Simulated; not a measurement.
# Pd4Sr2, r2SCAN: a self-consistent calculation at fixed positions

Program: an electronic-structure code (development build), plane waves with its own PAW datasets. The cell matches entry 1523821 of the Crystallography Open Database, at 0.985 times its volume per atom.

## Input

Lengths are in Å, energies in eV and positions fractional. Keys for the starting density, mixing and convergence are left out.

```yaml
crystal:
  lattice:
    - [0.0, 3.880875, 3.880875]
    - [3.880875, 0.0, 3.880875]
    - [3.880875, 3.880875, 0.0]
  atoms:
    - { symbol: Pd, position: [0.625, 0.625, 0.625] }
    - { symbol: Pd, position: [0.125, 0.625, 0.625] }
    - { symbol: Pd, position: [0.625, 0.625, 0.125] }
    - { symbol: Pd, position: [0.625, 0.125, 0.625] }
    - { symbol: Sr, position: [0.0, 0.0, 0.0] }
    - { symbol: Sr, position: [0.25, 0.25, 0.25] }
kpoints:
  mp_grid: { grid: [4, 4, 4], shift: [0.0, 0.0, 0.0] }
magnetization:
  spin_polarized: false
scf:
  occupations: { method: fermi_dirac }
  lower_state_search: "off"
hamiltonian:
  pseudopotentials: { kind: paw }
  xc: r2scan
basis:
  ecutwfc: 500
```

## Result

- Free energy: -35057.1856 eV per cell, -5842.8643 eV per atom (its zero depends on the PAW datasets)
- Energy extrapolated to zero smearing: -35057.1450 eV per cell
- Valence electrons: 92
- k-points at the start of the run: 8
- Spin: not polarised

Electrons near each atom are the smooth valence density's integral over a sphere (radii in Å: Pd 1.40, Sr 1.40). The spheres may overlap, only waves up to 11 Å⁻¹ are summed, and the values aren't ionic charges.

| Atom | Electrons |
|---|---|
| Pd 1 | 17.39 |
| Pd 2 | 17.39 |
| Pd 3 | 17.39 |
| Pd 4 | 17.39 |
| Sr 5 | 8.14 |
| Sr 6 | 8.14 |

Long-wave Fourier components of the smooth valence density, as its integral over the cell times exp(-iG·r), in electrons:

| h k l | d, Å | Re | Im |
|---|---|---|---|
| 0 1 0 | 4.481 | -14.2 | 14.2 |
| 1 0 0 | 4.481 | -14.2 | 14.2 |
| 0 0 1 | 4.481 | -14.2 | 14.2 |
| 1 1 1 | 4.481 | -14.2 | -14.2 |
| 1 -1 0 | 2.744 | 8.15 | 0.00 |
| 0 1 -1 | 2.744 | 8.15 | 0.00 |
| 1 0 -1 | 2.744 | 8.15 | 0.00 |
| 1 2 1 | 2.744 | 8.15 | 0.00 |
| 2 1 1 | 2.744 | 8.15 | 0.00 |
| 1 1 2 | 2.744 | 8.15 | 0.00 |
| 0 1 2 | 2.340 | 16.2 | 16.2 |
| 0 2 1 | 2.340 | 16.2 | 16.2 |
| 1 0 2 | 2.340 | 16.2 | 16.2 |
| 1 1 -1 | 2.340 | 16.2 | -16.2 |

This state isn't known to be the ground state.
